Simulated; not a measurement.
# NH3, PBE: a self-consistent calculation at fixed positions

Program: an electronic-structure code (development build), plane waves with its own PAW datasets. The system is an isolated atom, molecule or cluster in a periodic box.

## Input

Lengths are in Å, energies in eV and positions fractional. Keys for the starting density, mixing and convergence are left out.

```yaml
crystal:
  lattice:
    - [10.699503, 0.0, 0.0]
    - [0.0, 9.904666, 0.0]
    - [0.0, 0.0, 10.70125]
  atoms:
    - { symbol: "N", position: [0.499754217, 0.529485157, 0.479254757], spin: 1.0 }
    - { symbol: H, position: [0.425145389, 0.470514843, 0.461041471], spin: 0.0 }
    - { symbol: H, position: [0.521731202, 0.515491754, 0.572219816], spin: 0.0 }
    - { symbol: H, position: [0.574854611, 0.489589558, 0.427780184], spin: 0.0 }
kpoints:
  mp_grid: { grid: [1, 1, 1], shift: [0.0, 0.0, 0.0] }
magnetization:
  spin_polarized: true
scf:
  occupations: { method: fermi_dirac }
hamiltonian:
  pseudopotentials: { kind: paw }
  xc: pbe
basis:
  ecutwfc: 420
total_charge: -1
```

## Result

- Free energy: -434.2095 eV per cell, -108.5524 eV per atom (its zero depends on the PAW datasets)
- Energy extrapolated to zero smearing: -434.1402 eV per cell
- Valence electrons: 9
- k-points at the start of the run: 1
- Spin: collinear, with every site's spin moment under 0.01 μB

Electrons near each atom are the smooth valence density's integral over a sphere (radii in Å: N 1.02, H 0.66). The spheres may overlap, only waves up to 11 Å⁻¹ are summed, and the values aren't ionic charges.

| Atom | Electrons |
|---|---|
| N 1 | 5.40 |
| H 2 | 0.98 |
| H 3 | 0.94 |
| H 4 | 0.90 |

Long-wave Fourier components of the smooth valence density, as its integral over the cell times exp(-iG·r), in electrons:

| h k l | d, Å | Re | Im |
|---|---|---|---|
| 0 0 1 | 10.701 | -7.54 | -0.88 |
| 1 0 0 | 10.700 | -7.59 | 0.12 |
| 0 1 0 | 9.905 | -7.61 | 0.81 |
| 1 0 1 | 7.566 | 7.12 | 0.75 |
| 1 0 -1 | 7.566 | 7.08 | -0.87 |
| 0 1 1 | 7.269 | 7.12 | 0.00 |
| 0 1 -1 | 7.269 | 7.01 | -1.67 |
| 1 1 0 | 7.268 | 7.08 | -0.97 |
| 1 -1 0 | 7.268 | 7.14 | 0.76 |
| 1 1 1 | 6.013 | -6.72 | 0.14 |
| 1 1 -1 | 6.013 | -6.55 | 1.66 |
| 1 -1 1 | 6.013 | -6.64 | -1.53 |
| 1 -1 -1 | 6.013 | -6.73 | -0.02 |
| 0 0 2 | 5.351 | 6.17 | 1.59 |

This state isn't known to be the ground state.
